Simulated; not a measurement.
# Sm2Pt6, PBE: a self-consistent calculation at fixed positions

Program: an electronic-structure code (development build), plane waves with its own PAW datasets. The cell matches entry 2310230 of the Crystallography Open Database, at 1.011 times its volume per atom.

## Input

Lengths are in Å, energies in eV and positions fractional. Keys for the starting density, mixing and convergence are left out.

```yaml
crystal:
  lattice:
    - [4.07842998, 0.0, 0.0]
    - [0.0, 4.07842998, 0.0]
    - [0.0, 0.0, 8.15685996]
  atoms:
    - { symbol: Sm, position: [0.0, 0.0, 0.0], spin: 5.0 }
    - { symbol: Sm, position: [0.0, 0.0, 0.5], spin: 5.0 }
    - { symbol: Pt, position: [0.0, 0.5, 0.25] }
    - { symbol: Pt, position: [0.0, 0.5, 0.75] }
    - { symbol: Pt, position: [0.5, 0.0, 0.25] }
    - { symbol: Pt, position: [0.5, 0.0, 0.75] }
    - { symbol: Pt, position: [0.5, 0.5, 0.0] }
    - { symbol: Pt, position: [0.5, 0.5, 0.5] }
kpoints:
  mp_grid: { grid: [5, 5, 3], shift: [0.5, 0.5, 0.5] }
magnetization:
  spin_polarized: true
scf:
  occupations: { method: fermi_dirac }
hamiltonian:
  pseudopotentials: { kind: paw }
  xc: pbe
basis:
  ecutwfc: 420
```

## Result

- Free energy: -91632.5512 eV per cell, -11454.0689 eV per atom (its zero depends on the PAW datasets)
- Energy extrapolated to zero smearing: -91632.2680 eV per cell
- Valence electrons: 140
- k-points at the start of the run: 38 (the crystal's symmetry wasn't imposed)
- Spin: collinear
- Total spin moment of the cell: about 9.9 μB

Electrons near each atom are the smooth valence density's integral over a sphere (radii in Å: Sm 1.40, Pt 1.40). The spheres may overlap, only waves up to 11 Å⁻¹ are summed, and the values aren't ionic charges. The spin moments are the program's own, from other spheres that don't overlap.

| Atom | Electrons | Spin moment, μB |
|---|---|---|
| Sm 1 | 14.06 | 5.16 |
| Sm 2 | 14.06 | 5.16 |
| Pt 3 | 17.06 | -0.10 |
| Pt 4 | 17.06 | -0.10 |
| Pt 5 | 17.06 | -0.10 |
| Pt 6 | 17.06 | -0.10 |
| Pt 7 | 17.05 | -0.10 |
| Pt 8 | 17.05 | -0.10 |

Long-wave Fourier components of the smooth valence density, as its integral over the cell times exp(-iG·r), in electrons:

| h k l | d, Å | Re | Im |
|---|---|---|---|
| 0 0 2 | 4.078 | -4.83 | 0.00 |
| 0 1 0 | 4.078 | -4.81 | 0.00 |
| 1 0 0 | 4.078 | -4.81 | 0.00 |
| 0 1 2 | 2.884 | -4.24 | 0.00 |
| 0 1 -2 | 2.884 | -4.24 | 0.00 |
| 1 0 2 | 2.884 | -4.24 | 0.00 |
| 1 0 -2 | 2.884 | -4.24 | 0.00 |
| 1 1 0 | 2.884 | -4.23 | 0.00 |
| 1 -1 0 | 2.884 | -4.23 | 0.00 |
| 1 1 2 | 2.355 | 62.3 | 0.00 |
| 1 1 -2 | 2.355 | 62.3 | 0.00 |
| 1 -1 2 | 2.355 | 62.3 | 0.00 |
| 1 -1 -2 | 2.355 | 62.3 | 0.00 |
| 0 0 4 | 2.039 | 50.0 | 0.00 |

This state isn't known to be the ground state. An open f shell has many self-consistent states, and a run often ends in a higher one.
